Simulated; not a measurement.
# Be8Li8P8, a composed functional: a self-consistent calculation at fixed positions

Program: an electronic-structure code (development build), plane waves with its own PAW datasets. The cell is disordered. It was generated, and needn't be a real material.

## Input

Lengths are in Å, energies in eV and positions fractional. Keys for the starting density, mixing and convergence are left out.

```yaml
crystal:
  lattice:
    - [8.763642, 0.485173, 0.61281]
    - [0.441649, 5.657148, -1.452467]
    - [1.266764, -0.135436, 6.684619]
  atoms:
    - { symbol: Be, position: [0.58032, 0.977234, 0.709631] }
    - { symbol: Be, position: [0.519213, 0.416081, 0.961692] }
    - { symbol: Be, position: [0.752897, 0.170926, 0.566234] }
    - { symbol: Be, position: [0.223257, 0.584673, 0.043621] }
    - { symbol: Be, position: [0.905405, 0.539327, 0.10975] }
    - { symbol: Be, position: [0.079352, 0.937892, 0.535473] }
    - { symbol: Be, position: [0.081179, 0.383266, 0.237679] }
    - { symbol: Be, position: [0.329743, 0.228892, 0.056607] }
    - { symbol: Li, position: [0.159361, 0.063768, 0.858973] }
    - { symbol: Li, position: [0.545318, 0.584464, 0.556122] }
    - { symbol: Li, position: [0.99752, 0.358578, 0.726839] }
    - { symbol: Li, position: [0.27506, 0.569683, 0.364948] }
    - { symbol: Li, position: [0.474285, 0.838802, 0.01045] }
    - { symbol: Li, position: [0.513213, 0.223887, 0.272397] }
    - { symbol: Li, position: [0.384787, 0.279255, 0.697177] }
    - { symbol: Li, position: [0.867793, 0.175865, 0.209928] }
    - { symbol: P, position: [0.842935, 0.812815, 0.613812] }
    - { symbol: P, position: [0.722681, 0.549801, 0.782107] }
    - { symbol: P, position: [0.191009, 0.630688, 0.74147] }
    - { symbol: P, position: [0.686729, 0.828729, 0.192593] }
    - { symbol: P, position: [0.92562, 0.80355, 0.915372] }
    - { symbol: P, position: [0.346882, 0.960196, 0.41061] }
    - { symbol: P, position: [0.724647, 0.113503, 0.935173] }
    - { symbol: P, position: [0.174822, 0.989771, 0.199477] }
kpoints:
  mp_grid: { grid: [2, 3, 3], shift: [0.5, 0.0, 0.5] }
magnetization:
  spin_polarized: false
scf:
  occupations: { method: fermi_dirac }
  lower_state_search: "off"
hamiltonian:
  pseudopotentials: { kind: paw }
  xc: { exchange: r2scan, correlation: pbesol }
basis:
  ecutwfc: 500
```

## Result

- Free energy: -8481.2054 eV per cell, -353.3836 eV per atom (its zero depends on the PAW datasets)
- Energy extrapolated to zero smearing: -8481.1090 eV per cell
- Valence electrons: 80
- k-points at the start of the run: 9
- Spin: not polarised

Electrons near each atom are the smooth valence density's integral over a sphere (radii in Å: Be 1.31, Li 1.40, P 1.39). The spheres may overlap, only waves up to 11 Å⁻¹ are summed, and the values aren't ionic charges.

| Atom | Electrons |
|---|---|
| Be 1 | 1.90 |
| Be 2 | 1.90 |
| Be 3 | 1.79 |
| Be 4 | 1.96 |
| Be 5 | 1.79 |
| Be 6 | 1.80 |
| Be 7 | 1.89 |
| Be 8 | 2.00 |
| Li 9 | 2.95 |
| Li 10 | 2.67 |
| Li 11 | 2.94 |
| Li 12 | 3.13 |
| Li 13 | 3.11 |
| Li 14 | 3.01 |
| Li 15 | 3.06 |
| Li 16 | 3.00 |
| P 17 | 4.84 |
| P 18 | 4.70 |
| P 19 | 4.67 |
| P 20 | 4.48 |
| P 21 | 4.95 |
| P 22 | 4.54 |
| P 23 | 4.76 |
| P 24 | 4.71 |

Long-wave Fourier components of the smooth valence density, as the integral over the cell of the density times exp(-iG·r), in electrons:

| h k l | d, Å | Re | Im |
|---|---|---|---|
| 1 0 0 | 8.365 | 0.45 | 1.24 |
| 0 0 1 | 6.305 | 5.58 | 4.53 |
| 1 0 1 | 5.934 | -2.60 | 7.50 |
| 0 1 0 | 5.574 | 5.88 | 4.70 |
| 1 1 0 | 5.096 | -1.53 | 3.12 |
| 0 1 -1 | 4.942 | 4.78 | 5.77 |
| 1 0 -1 | 4.450 | 6.35 | 0.21 |
| 1 -1 1 | 4.379 | 2.36 | 3.72 |
| 1 -1 0 | 4.286 | 1.68 | -1.08 |
| 2 0 0 | 4.182 | -6.37 | 0.38 |
| 1 1 -1 | 4.141 | 1.96 | 1.36 |
| 2 0 1 | 4.075 | 0.60 | -2.67 |
| 1 1 1 | 3.807 | -3.65 | 0.04 |
| 2 1 0 | 3.691 | -0.72 | -2.46 |

This state isn't known to be the ground state.
